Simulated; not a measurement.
# Mn12Th, PBE: a self-consistent calculation at fixed positions

Program: an electronic-structure code (development build), plane waves with its own PAW datasets. The cell matches entry 2310192 of the Crystallography Open Database, at 0.983 times its volume per atom.

## Input

Lengths are in Å, energies in eV and positions fractional. Keys for the starting density, mixing and convergence are left out.

```yaml
crystal:
  lattice:
    - [0.0, 0.0, 4.920971]
    - [4.344372, -4.344372, 2.460485]
    - [4.344372, 4.344372, -2.460485]
  atoms:
    - { symbol: Mn, position: [0.5, 0.777, 0.777] }
    - { symbol: Mn, position: [0.277, 0.223, 0.777] }
    - { symbol: Mn, position: [0.5, 0.223, 0.223] }
    - { symbol: Mn, position: [0.723, 0.777, 0.223] }
    - { symbol: Th, position: [0.0, 0.0, 0.0] }
    - { symbol: Mn, position: [0.5, 0.0, 0.5] }
    - { symbol: Mn, position: [0.5, 0.5, 0.0] }
    - { symbol: Mn, position: [0.0, 0.0, 0.5] }
    - { symbol: Mn, position: [0.0, 0.5, 0.0] }
    - { symbol: Mn, position: [0.0, 0.361, 0.361] }
    - { symbol: Mn, position: [0.361, 0.639, 0.361] }
    - { symbol: Mn, position: [0.0, 0.639, 0.639] }
    - { symbol: Mn, position: [0.639, 0.361, 0.639] }
kpoints:
  mp_grid: { grid: [4, 3, 3], shift: [0.0, 0.0, 0.0] }
magnetization:
  spin_polarized: false
scf:
  occupations: { method: fermi_dirac }
  lower_state_search: "off"
hamiltonian:
  pseudopotentials: { kind: paw }
  xc: pbe
basis:
  ecutwfc: 420
```

## Result

- Free energy: -60017.0804 eV per cell, -4616.6985 eV per atom (its zero depends on the PAW datasets)
- Energy extrapolated to zero smearing: -60016.6739 eV per cell
- Valence electrons: 192
- k-points at the start of the run: 14
- Spin: not polarised

Electrons near each atom are the smooth valence density's integral over a sphere (radii in Å: Mn 1.40, Th 1.40). The spheres may overlap, only waves up to 11 Å⁻¹ are summed, and the values aren't ionic charges.

| Atom | Electrons |
|---|---|
| Mn 1 | 14.69 |
| Mn 2 | 14.69 |
| Mn 3 | 14.69 |
| Mn 4 | 14.69 |
| Th 5 | 8.58 |
| Mn 6 | 14.84 |
| Mn 7 | 14.84 |
| Mn 8 | 14.84 |
| Mn 9 | 14.84 |
| Mn 10 | 14.54 |
| Mn 11 | 14.54 |
| Mn 12 | 14.54 |
| Mn 13 | 14.54 |

Long-wave Fourier components of the smooth valence density, as its integral over the cell times exp(-iG·r), in electrons:

| h k l | d, Å | Re | Im |
|---|---|---|---|
| 0 0 1 | 6.144 | -16.8 | 0.00 |
| 0 1 0 | 6.144 | -16.8 | 0.00 |
| 0 1 -1 | 4.344 | -21.1 | 0.00 |
| 0 1 1 | 4.344 | -21.1 | 0.00 |
| 1 0 0 | 4.282 | -13.4 | 0.00 |
| 1 0 -1 | 4.282 | -13.4 | 0.00 |
| 1 1 0 | 4.282 | -13.4 | 0.00 |
| 1 1 -1 | 4.282 | -13.4 | 0.00 |
| 0 0 2 | 3.072 | -0.99 | 0.00 |
| 0 2 0 | 3.072 | -0.99 | 0.00 |
| 1 0 1 | 3.050 | 3.03 | 0.00 |
| 1 0 -2 | 3.050 | 3.03 | 0.00 |
| 1 1 -2 | 3.050 | 3.03 | 0.00 |
| 1 2 -1 | 3.050 | 3.03 | 0.00 |

This state isn't known to be the ground state.
